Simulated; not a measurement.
# H3CaNi, a composed functional: a self-consistent calculation at fixed positions

Program: an electronic-structure code (development build), plane waves with its own PAW datasets. The cell is disordered. It was generated, and needn't be a real material.

## Input

Lengths are in Å, energies in eV and positions fractional. Keys for the starting density, mixing and convergence are left out.

```yaml
crystal:
  lattice:
    - [3.344577, -0.139647, -0.024296]
    - [0.529684, 4.161434, 0.105848]
    - [-0.394827, 0.32558, 3.498134]
  atoms:
    - { symbol: H, position: [0.907957, 0.434449, 0.603814] }
    - { symbol: H, position: [0.514624, 0.535889, 0.887674] }
    - { symbol: H, position: [0.499024, 0.656477, 0.51262] }
    - { symbol: Ca, position: [0.972093, 0.840132, 0.096913] }
    - { symbol: Ni, position: [0.405693, 0.228983, 0.560376] }
kpoints:
  mp_grid: { grid: [5, 4, 5], shift: [0.5, 0.5, 0.0] }
magnetization:
  spin_polarized: false
scf:
  occupations: { method: fermi_dirac }
  lower_state_search: "off"
hamiltonian:
  pseudopotentials: { kind: paw }
  xc:
    exchange: { pbe: { weight: 1.0, kappa: 1.235, mu: 0.2288 } }
    correlation: pbe
basis:
  ecutwfc: 420
```

## Result

- Free energy: -7716.3127 eV per cell, -1543.2625 eV per atom (its zero depends on the PAW datasets)
- Energy extrapolated to zero smearing: -7716.2833 eV per cell
- Valence electrons: 31
- k-points at the start of the run: 50
- Spin: not polarised

Electrons near each atom are the smooth valence density's integral over a sphere (radii in Å: H 0.66, Ca 1.40, Ni 1.38). The spheres may overlap, only waves up to 11 Å⁻¹ are summed, and the values aren't ionic charges.

| Atom | Electrons |
|---|---|
| H 1 | 0.62 |
| H 2 | 0.62 |
| H 3 | 0.62 |
| Ca 4 | 8.61 |
| Ni 5 | 17.50 |

Long-wave Fourier components of the smooth valence density, as its integral over the cell times exp(-iG·r), in electrons:

| h k l | d, Å | Re | Im |
|---|---|---|---|
| 0 1 0 | 4.154 | 3.87 | -8.81 |
| 0 0 1 | 3.486 | -9.04 | 2.70 |
| 1 0 0 | 3.306 | -6.68 | -6.49 |
| 0 1 1 | 2.834 | 8.54 | 13.9 |
| 1 1 0 | 2.721 | -6.03 | 13.2 |
| 1 0 -1 | 2.575 | 10.4 | 13.7 |
| 0 1 -1 | 2.532 | -6.08 | 16.1 |
| 1 -1 0 | 2.471 | 8.89 | -13.9 |
| 1 0 1 | 2.254 | 14.6 | 0.42 |
| 1 -1 -1 | 2.196 | -3.81 | 6.25 |
| 1 1 -1 | 2.181 | 9.10 | -0.57 |
| 1 1 1 | 2.110 | 7.61 | -7.44 |
| 0 2 0 | 2.077 | -11.5 | 0.39 |
| 0 2 1 | 1.881 | 10.6 | 2.40 |

This state isn't known to be the ground state.
